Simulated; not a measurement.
# FIrBa2O6, r2SCAN: a self-consistent calculation at fixed positions

Program: an electronic-structure code (development build), plane waves with its own PAW datasets. The cell is a known structure type with other elements put in, at an estimated volume. It was generated, and needn't be a real material.

## Input

Lengths are in Å, energies in eV and positions fractional. Keys for the starting density, mixing and convergence are left out.

```yaml
crystal:
  lattice:
    - [0.0, 3.96809488, 3.96809488]
    - [3.96809488, 0.0, 3.96809488]
    - [3.96809488, 3.96809488, 0.0]
  atoms:
    - { symbol: F, position: [0.0, 0.0, 0.0] }
    - { symbol: Ir, position: [0.5, 0.5, 0.5] }
    - { symbol: Ba, position: [0.25, 0.25, 0.25] }
    - { symbol: Ba, position: [0.75, 0.75, 0.75] }
    - { symbol: O, position: [0.77, 0.23, 0.23] }
    - { symbol: O, position: [0.23, 0.77, 0.23] }
    - { symbol: O, position: [0.23, 0.77, 0.77] }
    - { symbol: O, position: [0.77, 0.23, 0.77] }
    - { symbol: O, position: [0.23, 0.23, 0.77] }
    - { symbol: O, position: [0.77, 0.77, 0.23] }
kpoints:
  mp_grid: { grid: [4, 4, 4], shift: [0.0, 0.0, 0.0] }
magnetization:
  spin_polarized: false
scf:
  occupations: { method: fermi_dirac }
  lower_state_search: "off"
hamiltonian:
  pseudopotentials: { kind: paw }
  xc: r2scan
basis:
  ecutwfc: 500
```

## Result

- Free energy: -28087.1272 eV per cell, -2808.7127 eV per atom (its zero depends on the PAW datasets)
- Energy extrapolated to zero smearing: -28086.9469 eV per cell
- Valence electrons: 80
- k-points at the start of the run: 8
- Spin: not polarised

Electrons near each atom are the smooth valence density's integral over a sphere (radii in Å: F 0.96, Ir 1.40, Ba 1.40, O 0.95). The spheres may overlap, only waves up to 11 Å⁻¹ are summed, and the values aren't ionic charges.

| Atom | Electrons |
|---|---|
| F 1 | 6.56 |
| Ir 2 | 15.80 |
| Ba 3 | 7.43 |
| Ba 4 | 7.43 |
| O 5 | 5.51 |
| O 6 | 5.51 |
| O 7 | 5.51 |
| O 8 | 5.51 |
| O 9 | 5.51 |
| O 10 | 5.51 |

Long-wave Fourier components of the smooth valence density, as its integral over the cell times exp(-iG·r), in electrons:

| h k l | d, Å | Re | Im |
|---|---|---|---|
| 0 0 1 | 4.582 | -2.95 | 0.00 |
| 0 1 0 | 4.582 | -2.95 | 0.00 |
| 1 0 0 | 4.582 | -2.95 | 0.00 |
| 1 1 1 | 4.582 | -2.95 | 0.00 |
| 0 1 1 | 3.968 | 17.9 | 0.00 |
| 1 0 1 | 3.968 | 17.9 | 0.00 |
| 1 1 0 | 3.968 | 17.9 | 0.00 |
| 0 1 -1 | 2.806 | 12.1 | 0.00 |
| 1 0 -1 | 2.806 | 12.1 | 0.00 |
| 1 1 2 | 2.806 | 12.1 | 0.00 |
| 1 -1 0 | 2.806 | 12.1 | 0.00 |
| 1 2 1 | 2.806 | 12.1 | 0.00 |
| 2 1 1 | 2.806 | 12.1 | 0.00 |
| 0 1 2 | 2.393 | -3.92 | 0.00 |

This state isn't known to be the ground state.
